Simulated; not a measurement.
# Gd2Br2O2, PBE +U with spin-orbit coupling: a self-consistent calculation at fixed positions

Program: an electronic-structure code (development build), plane waves with its own PAW datasets. The cell is a known structure type with other elements put in, at an estimated volume. It was generated, and needn't be a real material.

## Input

Lengths are in Å, energies in eV and positions fractional. Keys for the starting density, mixing and convergence are left out.

```yaml
crystal:
  lattice:
    - [3.951737, 0.0, 0.0]
    - [0.0, 3.951737, 0.0]
    - [0.0, 0.0, 7.585906]
  atoms:
    - { symbol: Gd, position: [0.0, 0.5, 0.1789], spin: 7, spin_axis: [0.0, 0.0, 1.0] }
    - { symbol: Gd, position: [0.5, 0.0, 0.8211], spin: -7, spin_axis: [0.0, 0.0, 1.0] }
    - { symbol: Br, position: [0.0, 0.5, 0.6183] }
    - { symbol: Br, position: [0.5, 0.0, 0.3817] }
    - { symbol: O, position: [0.0, 0.0, 0.0] }
    - { symbol: O, position: [0.5, 0.5, 0.0] }
kpoints:
  mp_grid: { grid: [5, 5, 3], shift: [0.0, 0.0, 0.5] }
magnetization:
  noncollinear: true
  spin_orbit: true
scf:
  occupations: { method: fermi_dirac }
hamiltonian:
  pseudopotentials: { kind: paw_fr }
  xc: pbe
  hubbard:
    sites: [{ species: Gd, l: f, u_eff: 3.41 }]
    projectors: all-electron-ortho-atomic
basis:
  ecutwfc: 420
```

## Result

- Free energy: -25397.8109 eV per cell, -4232.9685 eV per atom (its zero depends on the PAW datasets)
- Energy extrapolated to zero smearing: -25397.8109 eV per cell
- Valence electrons: 62
- k-points at the start of the run: 13
- Spin: spinor wavefunctions
- Total spin moment of the cell: about (0.0, 0.0, 0.0) μB

Electrons near each atom are the smooth valence density's integral over a sphere (radii in Å: Gd 1.40, Br 1.40, O 0.95). The spheres may overlap, only waves up to 11 Å⁻¹ are summed, and the values aren't ionic charges. The spin moments are the program's own, under a smooth weight round each atom that overlaps its neighbours', so an atom can show some of a neighbour's spin and they needn't add up to the total.

| Atom | Electrons | Spin moment (x, y, z), μB |
|---|---|---|
| Gd 1 | 15.60 | 0.00, 0.00, 6.65 |
| Gd 2 | 15.60 | 0.00, 0.00, -6.65 |
| Br 3 | 6.15 | 0.00, 0.00, 0.00 |
| Br 4 | 6.15 | 0.00, 0.00, 0.00 |
| O 5 | 5.65 | 0.00, 0.00, 0.00 |
| O 6 | 5.65 | 0.00, 0.00, 0.00 |

Eigenvalues of the Hubbard occupation matrices (spin and orbital together):

- Gd 1 4f: 0.01 0.01 0.01 0.01 0.01 0.01 0.02 1.00 1.00 1.00 1.00 1.00 1.00 1.00
- Gd 2 4f: 0.01 0.01 0.01 0.01 0.01 0.01 0.02 1.00 1.00 1.00 1.00 1.00 1.00 1.00

Long-wave Fourier components of the smooth valence density, as its integral over the cell times exp(-iG·r), in electrons:

| h k l | d, Å | Re | Im |
|---|---|---|---|
| 0 0 1 | 7.586 | 16.6 | 0.00 |
| 0 0 2 | 3.793 | -4.35 | 0.00 |
| 0 1 1 | 3.505 | 0.00 | 16.0 |
| 0 1 -1 | 3.505 | 0.00 | -16.0 |
| 1 0 1 | 3.505 | 0.00 | -16.0 |
| 1 0 -1 | 3.505 | 0.00 | 16.0 |
| 1 1 0 | 2.794 | -15.8 | 0.00 |
| 1 -1 0 | 2.794 | -15.8 | 0.00 |
| 0 1 2 | 2.736 | 0.00 | 19.7 |
| 0 1 -2 | 2.736 | 0.00 | -19.7 |
| 1 0 2 | 2.736 | 0.00 | -19.7 |
| 1 0 -2 | 2.736 | 0.00 | 19.7 |
| 1 1 1 | 2.622 | 3.48 | 0.00 |
| 1 1 -1 | 2.622 | 3.48 | 0.00 |

This state isn't known to be the ground state.
